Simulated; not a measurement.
# Na2KAlF6, PBE0: a self-consistent calculation at fixed positions

Program: an electronic-structure code (development build), plane waves with its own PAW datasets. The cell is a known structure type with other elements put in, at an estimated volume. It was generated, and needn't be a real material.

## Input

Lengths are in Å, energies in eV and positions fractional. Keys for the starting density, mixing and convergence are left out.

```yaml
crystal:
  lattice:
    - [0.0, 3.936806, 3.936806]
    - [3.936806, 0.0, 3.936806]
    - [3.936806, 3.936806, 0.0]
  atoms:
    - { symbol: Na, position: [0.25, 0.25, 0.25] }
    - { symbol: Na, position: [0.75, 0.75, 0.75] }
    - { symbol: K, position: [0.5, 0.5, 0.5] }
    - { symbol: Al, position: [0.0, 0.0, 0.0] }
    - { symbol: F, position: [0.7775, 0.2225, 0.2225] }
    - { symbol: F, position: [0.2225, 0.7775, 0.2225] }
    - { symbol: F, position: [0.2225, 0.7775, 0.7775] }
    - { symbol: F, position: [0.7775, 0.2225, 0.7775] }
    - { symbol: F, position: [0.2225, 0.2225, 0.7775] }
    - { symbol: F, position: [0.7775, 0.7775, 0.2225] }
kpoints:
  mp_grid: { grid: [2, 2, 2], shift: [0, 0, 0] }
magnetization:
  spin_polarized: false
scf:
  occupations: { method: fermi_dirac, width: 0.1163 }
hamiltonian:
  pseudopotentials: { kind: paw }
  xc: pbe0
basis:
  ecutwfc: 420
```

## Result

The hybrid ran on the mesh above. Its free energy and density were then corrected to a 4×4×4 mesh, by adding the change that a PBE run showed between the two meshes.

- Free energy: -9912.2482 eV per cell, -991.2248 eV per atom (its zero depends on the PAW datasets)
- Valence electrons: 72
- k-points at the start of the run: 3
- Spin: not polarised

Electrons near each atom are the smooth valence density's integral over a sphere (radii in Å: Na 1.40, K 1.40, Al 1.40, F 0.96). The spheres may overlap, only waves up to 11 Å⁻¹ are summed, and the values aren't ionic charges.

| Atom | Electrons |
|---|---|
| Na 1 | 8.10 |
| Na 2 | 8.10 |
| K 3 | 8.41 |
| Al 4 | 5.87 |
| F 5 | 6.84 |
| F 6 | 6.84 |
| F 7 | 6.84 |
| F 8 | 6.84 |
| F 9 | 6.84 |
| F 10 | 6.84 |

Long-wave Fourier components of the smooth valence density, as its integral over the cell times exp(-iG·r), in electrons:

| h k l | d, Å | Re | Im |
|---|---|---|---|
| 0 0 1 | 4.546 | 1.09 | 0.00 |
| 0 1 0 | 4.546 | 1.09 | 0.00 |
| 1 0 0 | 4.546 | 1.09 | 0.00 |
| 1 1 1 | 4.546 | 1.09 | 0.00 |
| 0 1 1 | 3.937 | 5.91 | 0.00 |
| 1 0 1 | 3.937 | 5.91 | 0.00 |
| 1 1 0 | 3.937 | 5.91 | 0.00 |
| 0 1 -1 | 2.784 | 8.54 | 0.00 |
| 1 0 -1 | 2.784 | 8.54 | 0.00 |
| 1 1 2 | 2.784 | 8.54 | 0.00 |
| 1 2 1 | 2.784 | 8.54 | 0.00 |
| 1 -1 0 | 2.784 | 8.54 | 0.00 |
| 2 1 1 | 2.784 | 8.54 | 0.00 |
| 0 1 2 | 2.374 | -5.31 | 0.00 |

This state isn't known to be the ground state.
